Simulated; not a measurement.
# RuS3, a composed functional: a self-consistent calculation at fixed positions

Program: an electronic-structure code (development build), plane waves with its own PAW datasets. The system is an isolated atom, molecule or cluster in a periodic box.

## Input

Lengths are in Å, energies in eV and positions fractional. Keys for the starting density, mixing and convergence are left out.

```yaml
crystal:
  lattice:
    - [14.498693, 0.0, 0.0]
    - [0.0, 14.498693, 0.0]
    - [0.0, 0.0, 14.498693]
  atoms:
    - { symbol: Ru, position: [0.5, 0.5, 0.5], spin: 2 }
    - { symbol: S, position: [0.644462614, 0.5, 0.559347671] }
    - { symbol: S, position: [0.427768693, 0.625108294, 0.559347671] }
    - { symbol: S, position: [0.427768693, 0.374891706, 0.559347671] }
kpoints:
  mp_grid: { grid: [1, 1, 1], shift: [0, 0, 0] }
magnetization:
  spin_polarized: true
scf:
  occupations: { method: gaussian, width: 0.0129 }
hamiltonian:
  pseudopotentials: { kind: paw }
  xc:
    exchange: pbe
    correlation: pbe
    exx: { coeff: 0.447, omega: 0.232 }
basis:
  ecutwfc: 420
```

## Result

- Free energy: -8586.2787 eV per cell, -2146.5697 eV per atom (its zero depends on the PAW datasets)
- Energy extrapolated to zero smearing: -8586.2787 eV per cell
- Valence electrons: 34
- k-points at the start of the run: 1
- Spin: collinear
- Total spin moment of the cell: about 2.0 μB

Electrons near each atom are the smooth valence density's integral over a sphere (radii in Å: Ru 1.40, S 1.32). The spheres may overlap, only waves up to 11 Å⁻¹ are summed, and the values aren't ionic charges. The spin moments are the program's own, from other spheres that don't overlap.

| Atom | Electrons | Spin moment, μB |
|---|---|---|
| Ru 1 | 14.95 | 1.69 |
| S 2 | 5.08 | 0.57 |
| S 3 | 5.06 | -0.34 |
| S 4 | 5.06 | -0.34 |

Long-wave Fourier components of the smooth valence density, as its integral over the cell times exp(-iG·r), in electrons:

| h k l | d, Å | Re | Im |
|---|---|---|---|
| 0 0 1 | 14.499 | -31.7 | 6.46 |
| 0 1 0 | 14.499 | -29.5 | 0.00 |
| 1 0 0 | 14.499 | -29.5 | -0.51 |
| 0 1 1 | 10.252 | 27.7 | -5.05 |
| 0 1 -1 | 10.252 | 27.7 | 5.05 |
| 1 0 1 | 10.252 | 27.8 | -4.59 |
| 1 0 -1 | 10.252 | 27.5 | 5.46 |
| 1 1 0 | 10.252 | 25.6 | -0.92 |
| 1 -1 0 | 10.252 | 25.6 | -0.92 |
| 1 1 1 | 8.371 | -23.8 | 4.67 |
| 1 1 -1 | 8.371 | -24.5 | -2.97 |
| 1 -1 1 | 8.371 | -23.8 | 4.67 |
| 1 -1 -1 | 8.371 | -24.5 | -2.97 |
| 0 0 2 | 7.249 | 25.8 | -10.7 |

A later search on this cell and these settings reached a state 47 meV per atom lower, so the state above isn't the ground state.
